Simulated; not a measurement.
# Nb4As8Ru4, r2SCAN: a self-consistent calculation at fixed positions

Program: an electronic-structure code (development build), plane waves with its own PAW datasets. The cell is a known structure type with other elements put in, then strained and with its atoms displaced. It was generated, and needn't be a real material.

## Input

Lengths are in Å, energies in eV and positions fractional. Keys for the starting density, mixing and convergence are left out.

```yaml
crystal:
  lattice:
    - [5.654359, -0.001099, 0.014309]
    - [-0.000686, 3.682119, -0.01907]
    - [0.031793, -0.067892, 12.655086]
  atoms:
    - { symbol: Nb, position: [0.015185, 0.256833, 0.167949] }
    - { symbol: Nb, position: [0.495194, 0.740727, 0.678646] }
    - { symbol: Nb, position: [0.496358, 0.257035, 0.333036] }
    - { symbol: Nb, position: [0.989657, 0.757344, 0.83045] }
    - { symbol: As, position: [0.135231, 0.242831, 0.695691] }
    - { symbol: As, position: [0.353348, 0.748932, 0.190958] }
    - { symbol: As, position: [0.653871, 0.26827, 0.815897] }
    - { symbol: As, position: [0.848199, 0.731696, 0.307389] }
    - { symbol: Ru, position: [0.030787, 0.262842, 0.414902] }
    - { symbol: Ru, position: [0.473154, 0.763031, 0.911942] }
    - { symbol: Ru, position: [0.536568, 0.239488, 0.084495] }
    - { symbol: Ru, position: [0.976605, 0.754456, 0.593809] }
    - { symbol: As, position: [0.187686, 0.265551, 0.949963] }
    - { symbol: As, position: [0.315941, 0.76408, 0.45335] }
    - { symbol: As, position: [0.714915, 0.251662, 0.5363] }
    - { symbol: As, position: [0.812753, 0.755265, 0.032719] }
kpoints:
  mp_grid: { grid: [3, 5, 2], shift: [0.5, 0.5, 0.0] }
magnetization:
  spin_polarized: false
scf:
  occupations: { method: fermi_dirac }
  lower_state_search: "off"
hamiltonian:
  pseudopotentials: { kind: paw }
  xc: r2scan
basis:
  ecutwfc: 500
```

## Result

- Free energy: -80741.0230 eV per cell, -5046.3139 eV per atom (its zero depends on the PAW datasets)
- Energy extrapolated to zero smearing: -80740.8444 eV per cell
- Valence electrons: 236
- k-points at the start of the run: 16
- Spin: not polarised

Electrons near each atom are the smooth valence density's integral over a sphere (radii in Å: Nb 1.40, As 1.40, Ru 1.40). The spheres may overlap, only waves up to 11 Å⁻¹ are summed, and the values aren't ionic charges.

| Atom | Electrons |
|---|---|
| Nb 1 | 11.28 |
| Nb 2 | 11.22 |
| Nb 3 | 11.37 |
| Nb 4 | 11.48 |
| As 5 | 14.54 |
| As 6 | 14.44 |
| As 7 | 14.55 |
| As 8 | 14.39 |
| Ru 9 | 15.46 |
| Ru 10 | 15.51 |
| Ru 11 | 15.34 |
| Ru 12 | 15.45 |
| As 13 | 14.42 |
| As 14 | 14.41 |
| As 15 | 14.46 |
| As 16 | 14.44 |

Long-wave Fourier components of the smooth valence density, as its integral over the cell times exp(-iG·r), in electrons:

| h k l | d, Å | Re | Im |
|---|---|---|---|
| 0 0 1 | 12.654 | 2.01 | 1.98 |
| 0 0 2 | 6.327 | 8.45 | 5.72 |
| 1 0 0 | 5.654 | 2.87 | 1.29 |
| 1 0 1 | 5.172 | -20.9 | 3.89 |
| 1 0 -1 | 5.153 | -17.9 | -2.20 |
| 1 0 2 | 4.227 | 3.25 | -0.12 |
| 0 0 3 | 4.218 | -0.19 | -0.62 |
| 1 0 -2 | 4.206 | -3.03 | 6.02 |
| 0 1 0 | 3.682 | -1.79 | 0.05 |
| 0 1 -1 | 3.545 | -0.88 | -0.45 |
| 0 1 1 | 3.525 | 2.08 | 1.75 |
| 1 0 3 | 3.389 | 5.66 | 3.12 |
| 1 0 -3 | 3.373 | 8.64 | -1.63 |
| 0 1 -2 | 3.197 | 1.33 | 0.02 |

This state isn't known to be the ground state.
